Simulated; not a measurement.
# H2SnBr, PBE: a self-consistent calculation at fixed positions

Program: an electronic-structure code (development build), plane waves with its own PAW datasets. The cell is a known structure type with other elements put in, then strained and with its atoms displaced. It was generated, and needn't be a real material.

## Input

Lengths are in Å, energies in eV and positions fractional. Keys for the starting density, mixing and convergence are left out.

```yaml
crystal:
  lattice:
    - [-0.08177, 3.224273, 3.198482]
    - [3.200484, -0.034006, 3.150719]
    - [3.253585, 3.22961, -0.087107]
  atoms:
    - { symbol: H, position: [0.243367, 0.236065, 0.262522] }
    - { symbol: H, position: [0.745345, 0.737513, 0.757484] }
    - { symbol: Sn, position: [0.498951, 0.499658, 0.516502] }
    - { symbol: Br, position: [0.979801, 0.995578, 0.015448] }
kpoints:
  mp_grid: { grid: [5, 5, 5], shift: [0.5, 0.5, 0.5] }
magnetization:
  spin_polarized: false
scf:
  occupations: { method: fermi_dirac }
  lower_state_search: "off"
hamiltonian:
  pseudopotentials: { kind: paw }
  xc: pbe
basis:
  ecutwfc: 420
```

## Result

- Free energy: -8836.4739 eV per cell, -2209.1185 eV per atom (its zero depends on the PAW datasets)
- Energy extrapolated to zero smearing: -8836.4457 eV per cell
- Valence electrons: 23
- k-points at the start of the run: 63
- Spin: not polarised

Electrons near each atom are the smooth valence density's integral over a sphere (radii in Å: H 0.66, Sn 1.40, Br 1.40). The spheres may overlap, only waves up to 11 Å⁻¹ are summed, and the values aren't ionic charges.

| Atom | Electrons |
|---|---|
| H 1 | 0.52 |
| H 2 | 0.52 |
| Sn 3 | 11.82 |
| Br 4 | 5.95 |

Long-wave Fourier components of the smooth valence density, as its integral over the cell times exp(-iG·r), in electrons:

| h k l | d, Å | Re | Im |
|---|---|---|---|
| 0 0 1 | 3.801 | -5.54 | 0.60 |
| 1 0 0 | 3.792 | -5.56 | 0.44 |
| 0 1 0 | 3.718 | -5.49 | 0.09 |
| 1 1 1 | 3.666 | -5.41 | 1.10 |
| 0 1 1 | 3.266 | 10.3 | -1.12 |
| 1 0 1 | 3.244 | 10.3 | -0.69 |
| 1 1 0 | 3.216 | 10.2 | 0.39 |
| 1 0 -1 | 2.341 | 8.82 | 1.14 |
| 1 -1 0 | 2.312 | 8.73 | 0.13 |
| 0 1 -1 | 2.298 | 8.59 | 0.98 |
| 1 1 2 | 2.291 | 8.48 | -1.27 |
| 2 1 1 | 2.270 | 8.42 | -0.18 |
| 1 2 1 | 2.245 | 8.28 | -0.30 |
| 1 -1 -1 | 1.991 | -4.54 | -0.42 |

This state isn't known to be the ground state.
